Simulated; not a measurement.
# Br2Cl4Cs2Pd, PBE: a self-consistent calculation at fixed positions

Program: an electronic-structure code (development build), plane waves with its own PAW datasets. The cell is a known structure type with other elements put in, then strained and with its atoms displaced. It was generated, and needn't be a real material.

## Input

Lengths are in Å, energies in eV and positions fractional. Keys for the starting density, mixing and convergence are left out.

```yaml
crystal:
  lattice:
    - [-4.086067, 3.985793, 4.489217]
    - [4.034082, -4.037594, 4.489051]
    - [4.054391, 4.005918, -4.536152]
  atoms:
    - { symbol: Br, position: [0.321885, 0.376786, 0.982721] }
    - { symbol: Br, position: [0.668884, 0.722966, 0.05951] }
    - { symbol: Cl, position: [0.249565, 0.194244, 0.427202] }
    - { symbol: Cl, position: [0.226502, 0.805194, 0.976297] }
    - { symbol: Cl, position: [0.81765, 0.822155, 0.60195] }
    - { symbol: Cl, position: [0.808783, 0.223209, 0.008844] }
    - { symbol: Cs, position: [0.762004, 0.249892, 0.530843] }
    - { symbol: Cs, position: [0.27491, 0.770059, 0.534061] }
    - { symbol: Pd, position: [0.964624, 0.97284, 0.947979] }
kpoints:
  mp_grid: { grid: [3, 3, 3], shift: [0.0, 0.0, 0.5] }
magnetization:
  spin_polarized: false
scf:
  occupations: { method: fermi_dirac, width: 0.0219 }
  lower_state_search: "off"
hamiltonian:
  pseudopotentials: { kind: paw }
  xc: pbe
basis:
  ecutwfc: 420
```

## Result

- Free energy: -28206.7842 eV per cell, -3134.0871 eV per atom (its zero depends on the PAW datasets)
- Energy extrapolated to zero smearing: -28206.7842 eV per cell
- Valence electrons: 78
- k-points at the start of the run: 14
- Spin: not polarised

Electrons near each atom are the smooth valence density's integral over a sphere (radii in Å: Br 1.40, Cl 1.28, Cs 1.40, Pd 1.40). The spheres may overlap, only waves up to 11 Å⁻¹ are summed, and the values aren't ionic charges.

| Atom | Electrons |
|---|---|
| Br 1 | 5.85 |
| Br 2 | 5.86 |
| Cl 3 | 6.14 |
| Cl 4 | 6.16 |
| Cl 5 | 6.55 |
| Cl 6 | 6.20 |
| Cs 7 | 6.69 |
| Cs 8 | 6.69 |
| Pd 9 | 17.48 |

Long-wave Fourier components of the smooth valence density, as its integral over the cell times exp(-iG·r), in electrons:

| h k l | d, Å | Re | Im |
|---|---|---|---|
| 1 0 -1 | 6.044 | 14.6 | -3.51 |
| 0 1 -1 | 6.004 | 13.5 | -1.62 |
| 0 1 0 | 5.974 | 19.1 | 3.59 |
| 1 0 0 | 5.934 | 15.2 | 2.37 |
| 1 -1 0 | 5.707 | 14.4 | 3.51 |
| 0 0 1 | 5.662 | 14.5 | 7.61 |
| 1 1 -1 | 4.489 | 20.7 | -3.04 |
| 1 -1 -1 | 4.044 | 13.9 | 2.53 |
| 1 -1 1 | 3.996 | 13.1 | 6.36 |
| 1 1 -2 | 3.546 | 19.7 | -3.35 |
| 0 2 -1 | 3.528 | 19.9 | 3.54 |
| 2 0 -1 | 3.528 | 18.5 | 0.10 |
| 1 1 0 | 3.490 | 17.0 | 4.87 |
| 2 -1 -1 | 3.363 | 7.44 | -2.94 |

This state isn't known to be the ground state.
